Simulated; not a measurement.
# Cr4O6, r2SCAN +U: a self-consistent calculation at fixed positions

Program: an electronic-structure code (development build), plane waves with its own PAW datasets. The cell matches entry 1011067 of the Crystallography Open Database, at 1.000 times its volume per atom.

## Input

Lengths are in Å, energies in eV and positions fractional. Keys for the starting density, mixing and convergence are left out.

```yaml
crystal:
  lattice:
    - [5.35, 0.0, 0.0]
    - [3.06863, 4.38246, 0.0]
    - [3.06863, 1.59743, 4.08096]
  symmetry: { detect: false, time_reversal: true }
  atoms:
    - { symbol: Cr, position: [0.1, 0.1, 0.1], spin: 3.0 }
    - { symbol: Cr, position: [0.4, 0.4, 0.4], spin: 3.0 }
    - { symbol: Cr, position: [0.9, 0.9, 0.9], spin: 3.0 }
    - { symbol: Cr, position: [0.6, 0.6, 0.6], spin: 3.0 }
    - { symbol: O, position: [0.7, 0.8, 0.25] }
    - { symbol: O, position: [0.25, 0.7, 0.8] }
    - { symbol: O, position: [0.8, 0.25, 0.7] }
    - { symbol: O, position: [0.3, 0.2, 0.75] }
    - { symbol: O, position: [0.75, 0.3, 0.2] }
    - { symbol: O, position: [0.2, 0.75, 0.3] }
kpoints:
  mp_grid: { grid: [5, 5, 5], shift: [0.5, 0.5, 0.5] }
magnetization:
  spin_polarized: true
scf:
  occupations: { method: fermi_dirac, width: 0.1379 }
  lower_state_search: standard
hamiltonian:
  pseudopotentials: { kind: paw }
  xc: r2scan
  hubbard:
    projectors: all-electron-ortho-atomic
    sites:
      - { species: Cr, l: d, u_eff: 6.78 }
      - { species: O, l: p, u_eff: 0.0 }
    v: [{ species: [Cr, O], l: [d, p], v: 0.92, r_cut: 1.758 }]
basis:
  ecutwfc: 500
```

## Result

- Free energy: -16895.9639 eV per cell, -1689.5964 eV per atom (its zero depends on the PAW datasets)
- Energy extrapolated to zero smearing: -16895.9638 eV per cell
- Valence electrons: 92
- k-points at the start of the run: 63
- Spin: collinear
- Total spin moment of the cell: about 0.0 μB

Electrons near each atom are the smooth valence density's integral over a sphere (radii in Å: Cr 1.40, O 0.95). The spheres may overlap, only waves up to 11 Å⁻¹ are summed, and the values aren't ionic charges. The spin moments are the program's own, from other spheres that don't overlap.

| Atom | Electrons | Spin moment, μB |
|---|---|---|
| Cr 1 | 18.82 | 1.48 |
| Cr 2 | 18.82 | -1.48 |
| Cr 3 | 18.82 | -1.48 |
| Cr 4 | 18.82 | 1.48 |
| O 5 | 6.63 | 0.00 |
| O 6 | 6.63 | 0.00 |
| O 7 | 6.63 | 0.00 |
| O 8 | 6.63 | 0.00 |
| O 9 | 6.63 | 0.00 |
| O 10 | 6.63 | 0.00 |

Long-wave Fourier components of the smooth valence density, as its integral over the cell times exp(-iG·r), in electrons:

| h k l | d, Å | Re | Im |
|---|---|---|---|
| 1 1 0 | 3.620 | 21.9 | 0.00 |
| 1 0 1 | 3.620 | 21.9 | 0.00 |
| 0 1 1 | 3.620 | 21.9 | 0.00 |
| 1 1 2 | 2.659 | -35.4 | 0.00 |
| 2 1 1 | 2.659 | -35.4 | 0.00 |
| 1 2 1 | 2.659 | -35.4 | 0.00 |
| 1 0 -1 | 2.470 | 24.3 | 0.00 |
| 0 1 -1 | 2.470 | 24.3 | 0.00 |
| 1 -1 0 | 2.470 | 24.3 | 0.00 |
| 2 2 2 | 2.263 | -45.8 | 0.00 |
| 2 1 0 | 2.168 | 8.43 | 0.00 |
| 0 1 2 | 2.168 | -8.43 | 0.00 |
| 1 0 2 | 2.168 | 8.43 | 0.00 |
| 2 0 1 | 2.168 | -8.43 | 0.00 |

This state isn't known to be the ground state.
